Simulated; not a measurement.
# Te4ZrC2, a composed functional: a self-consistent calculation at fixed positions

Program: an electronic-structure code (development build), plane waves with its own PAW datasets. The cell is a known structure type with other elements put in, at an estimated volume, with no exact symmetry. It was generated, and needn't be a real material.

## Input

Lengths are in Å, energies in eV and positions fractional. Keys for the starting density, mixing and convergence are left out.

```yaml
crystal:
  lattice:
    - [0.09068259, 5.90586628, -0.0752979]
    - [5.89314186, 0.09068259, -0.09153062]
    - [3.08487327, 3.07474954, -6.03946474]
  atoms:
    - { symbol: Te, position: [0.403268, 0.381454, 0.735058] }
    - { symbol: Te, position: [0.605418, 0.113271, 0.25935] }
    - { symbol: Te, position: [0.882702, 0.878004, 0.773387] }
    - { symbol: Te, position: [0.138871, 0.642174, 0.230128] }
    - { symbol: Zr, position: [0.973963, 0.979172, 0.031764] }
    - { symbol: C, position: [0.771, 0.254909, 0.485201] }
    - { symbol: C, position: [0.512881, 0.535241, 0.982849] }
kpoints:
  mp_grid: { grid: [4, 4, 3], shift: [0.5, 0.5, 0.0] }
magnetization:
  spin_polarized: false
scf:
  occupations: { method: fermi_dirac }
  lower_state_search: "off"
hamiltonian:
  pseudopotentials: { kind: paw }
  xc: { exchange: rpbe, correlation: pbe }
basis:
  ecutwfc: 420
```

## Result

- Free energy: -32641.3488 eV per cell, -4663.0498 eV per atom (its zero depends on the PAW datasets)
- Energy extrapolated to zero smearing: -32641.3298 eV per cell
- Valence electrons: 84
- k-points at the start of the run: 24
- Spin: not polarised

Electrons near each atom are the smooth valence density's integral over a sphere (radii in Å: Te 1.40, Zr 1.40, C 1.06). The spheres may overlap, only waves up to 11 Å⁻¹ are summed, and the values aren't ionic charges.

| Atom | Electrons |
|---|---|
| Te 1 | 14.00 |
| Te 2 | 14.15 |
| Te 3 | 14.16 |
| Te 4 | 14.25 |
| Zr 5 | 10.64 |
| C 6 | 3.13 |
| C 7 | 3.17 |

Long-wave Fourier components of the smooth valence density, as its integral over the cell times exp(-iG·r), in electrons:

| h k l | d, Å | Re | Im |
|---|---|---|---|
| 0 0 1 | 5.952 | 11.2 | -1.96 |
| 0 1 1 | 5.344 | 7.92 | 4.92 |
| 1 0 1 | 5.341 | 6.80 | -2.56 |
| 1 0 0 | 5.237 | 3.30 | 4.34 |
| 0 1 0 | 5.215 | 7.38 | 0.52 |
| 1 1 1 | 4.233 | 8.29 | 5.24 |
| 1 -1 0 | 4.107 | 7.77 | -1.84 |
| 1 1 2 | 3.517 | 9.50 | -42.6 |
| 1 -1 -1 | 3.387 | 10.4 | -39.8 |
| 1 1 0 | 3.387 | 14.3 | 41.6 |
| 1 -1 1 | 3.374 | 12.4 | 40.3 |
| 0 1 2 | 3.338 | 2.72 | 0.86 |
| 1 0 2 | 3.332 | 0.82 | 2.15 |
| 1 0 -1 | 3.256 | 8.78 | 0.12 |

This state isn't known to be the ground state.
